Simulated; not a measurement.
# O4F4Sb4, r2SCAN: a self-consistent calculation at fixed positions

Program: an electronic-structure code (development build), plane waves with its own PAW datasets. The cell is strained, with displaced atoms. It was generated, and needn't be a real material.

## Input

Lengths are in Å, energies in eV and positions fractional. Keys for the starting density, mixing and convergence are left out.

```yaml
crystal:
  lattice:
    - [9.012816, -0.034786, -0.047234]
    - [-0.01607, 4.085844, 0.016791]
    - [-0.029188, 0.02246, 5.445396]
  atoms:
    - { symbol: O, position: [0.055128, 0.751235, 0.089314] }
    - { symbol: O, position: [0.437507, 0.264982, 0.593783] }
    - { symbol: O, position: [0.559837, 0.743513, 0.402743] }
    - { symbol: O, position: [0.939664, 0.218386, 0.930117] }
    - { symbol: F, position: [0.255789, 0.224185, 0.037884] }
    - { symbol: F, position: [0.253863, 0.764233, 0.563729] }
    - { symbol: F, position: [0.753395, 0.253428, 0.457098] }
    - { symbol: F, position: [0.715351, 0.759857, 0.944498] }
    - { symbol: Sb, position: [0.056838, 0.247729, 0.2004] }
    - { symbol: Sb, position: [0.433783, 0.74991, 0.710231] }
    - { symbol: Sb, position: [0.57537, 0.229796, 0.290069] }
    - { symbol: Sb, position: [0.933634, 0.716049, 0.796014] }
kpoints:
  mp_grid: { grid: [2, 5, 4], shift: [0.0, 0.5, 0.0] }
magnetization:
  spin_polarized: false
scf:
  occupations: { method: fermi_dirac }
  lower_state_search: "off"
hamiltonian:
  pseudopotentials: { kind: paw }
  xc: r2scan
basis:
  ecutwfc: 500
```

## Result

- Free energy: -31509.0797 eV per cell, -2625.7566 eV per atom (its zero depends on the PAW datasets)
- Energy extrapolated to zero smearing: -31509.0797 eV per cell
- Valence electrons: 112
- k-points at the start of the run: 22
- Spin: not polarised

Electrons near each atom are the smooth valence density's integral over a sphere (radii in Å: O 0.95, F 0.96, Sb 1.40). The spheres may overlap, only waves up to 11 Å⁻¹ are summed, and the values aren't ionic charges.

| Atom | Electrons |
|---|---|
| O 1 | 5.84 |
| O 2 | 5.77 |
| O 3 | 5.79 |
| O 4 | 5.90 |
| F 5 | 6.72 |
| F 6 | 6.84 |
| F 7 | 6.81 |
| F 8 | 6.68 |
| Sb 9 | 13.59 |
| Sb 10 | 13.57 |
| Sb 11 | 13.42 |
| Sb 12 | 13.16 |

Long-wave Fourier components of the smooth valence density, as the integral over the cell of the density times exp(-iG·r), in electrons:

| h k l | d, Å | Re | Im |
|---|---|---|---|
| 1 0 0 | 9.012 | -1.20 | 1.37 |
| 0 0 1 | 5.445 | 1.91 | 0.88 |
| 1 0 -1 | 4.682 | 24.3 | 1.17 |
| 1 0 1 | 4.639 | 28.8 | -1.79 |
| 2 0 0 | 4.506 | 21.3 | -1.14 |
| 0 1 0 | 4.086 | 1.41 | -0.02 |
| 1 -1 0 | 3.732 | -2.56 | 0.91 |
| 1 1 0 | 3.710 | -0.46 | -3.21 |
| 2 0 -1 | 3.490 | 35.7 | -0.18 |
| 2 0 1 | 3.454 | -31.4 | -3.57 |
| 0 1 1 | 3.281 | -31.5 | -3.00 |
| 0 1 -1 | 3.255 | 34.3 | 2.51 |
| 1 -1 -1 | 3.095 | 17.8 | 0.47 |
| 1 1 1 | 3.071 | -18.3 | -2.38 |

This state isn't known to be the ground state.
